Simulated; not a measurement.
# Se4Th4, LDA: a self-consistent calculation at fixed positions

Program: an electronic-structure code (development build), plane waves with its own PAW datasets. The cell is disordered. It was generated, and needn't be a real material.

## Input

Lengths are in Å, energies in eV and positions fractional. Keys for the starting density, mixing and convergence are left out.

```yaml
crystal:
  lattice:
    - [6.152664, 0.643242, -0.008129]
    - [-0.021963, 5.744252, -0.476249]
    - [-0.524349, 0.694799, 5.88152]
  atoms:
    - { symbol: Se, position: [0.369963, 0.821945, 0.480571] }
    - { symbol: Se, position: [0.569115, 0.126417, 0.238871] }
    - { symbol: Se, position: [0.885243, 0.635043, 0.44636] }
    - { symbol: Se, position: [0.953808, 0.028554, 0.339992] }
    - { symbol: Th, position: [0.740514, 0.982246, 0.758734] }
    - { symbol: Th, position: [0.983957, 0.418814, 0.02438] }
    - { symbol: Th, position: [0.264953, 0.886618, 0.962036] }
    - { symbol: Th, position: [0.28618, 0.335585, 0.565414] }
kpoints:
  mp_grid: { grid: [3, 3, 3], shift: [0.0, 0.5, 0.5] }
magnetization:
  spin_polarized: false
scf:
  occupations: { method: fermi_dirac }
  lower_state_search: "off"
hamiltonian:
  pseudopotentials: { kind: paw }
  xc: lda
basis:
  ecutwfc: 420
```

## Result

- Free energy: -73025.2044 eV per cell, -9128.1506 eV per atom (its zero depends on the PAW datasets)
- Energy extrapolated to zero smearing: -73025.0517 eV per cell
- Valence electrons: 112
- k-points at the start of the run: 14
- Spin: not polarised

Electrons near each atom are the smooth valence density's integral over a sphere (radii in Å: Se 1.40, Th 1.40). The spheres may overlap, only waves up to 11 Å⁻¹ are summed, and the values aren't ionic charges.

| Atom | Electrons |
|---|---|
| Se 1 | 15.27 |
| Se 2 | 15.23 |
| Se 3 | 15.21 |
| Se 4 | 15.35 |
| Th 5 | 8.70 |
| Th 6 | 8.64 |
| Th 7 | 8.70 |
| Th 8 | 8.67 |

Long-wave Fourier components of the smooth valence density, as the integral over the cell of the density times exp(-iG·r), in electrons:

| h k l | d, Å | Re | Im |
|---|---|---|---|
| 1 0 0 | 6.135 | 7.20 | 1.36 |
| 0 0 1 | 5.923 | -24.7 | -19.8 |
| 0 1 0 | 5.730 | 23.8 | 5.76 |
| 1 0 -1 | 4.444 | -8.42 | 3.28 |
| 1 1 0 | 4.421 | -7.51 | 5.09 |
| 0 1 1 | 4.210 | -7.58 | -24.4 |
| 1 0 1 | 4.099 | 7.06 | -2.72 |
| 0 1 -1 | 4.032 | 5.29 | -3.63 |
| 1 -1 0 | 3.988 | -16.4 | -1.55 |
| 1 1 -1 | 3.586 | -3.01 | 3.43 |
| 1 1 1 | 3.501 | 8.05 | -3.58 |
| 1 -1 -1 | 3.442 | 0.33 | -3.55 |
| 1 -1 1 | 3.188 | -12.7 | 7.15 |
| 2 0 0 | 3.067 | 9.71 | 22.3 |

This state isn't known to be the ground state.
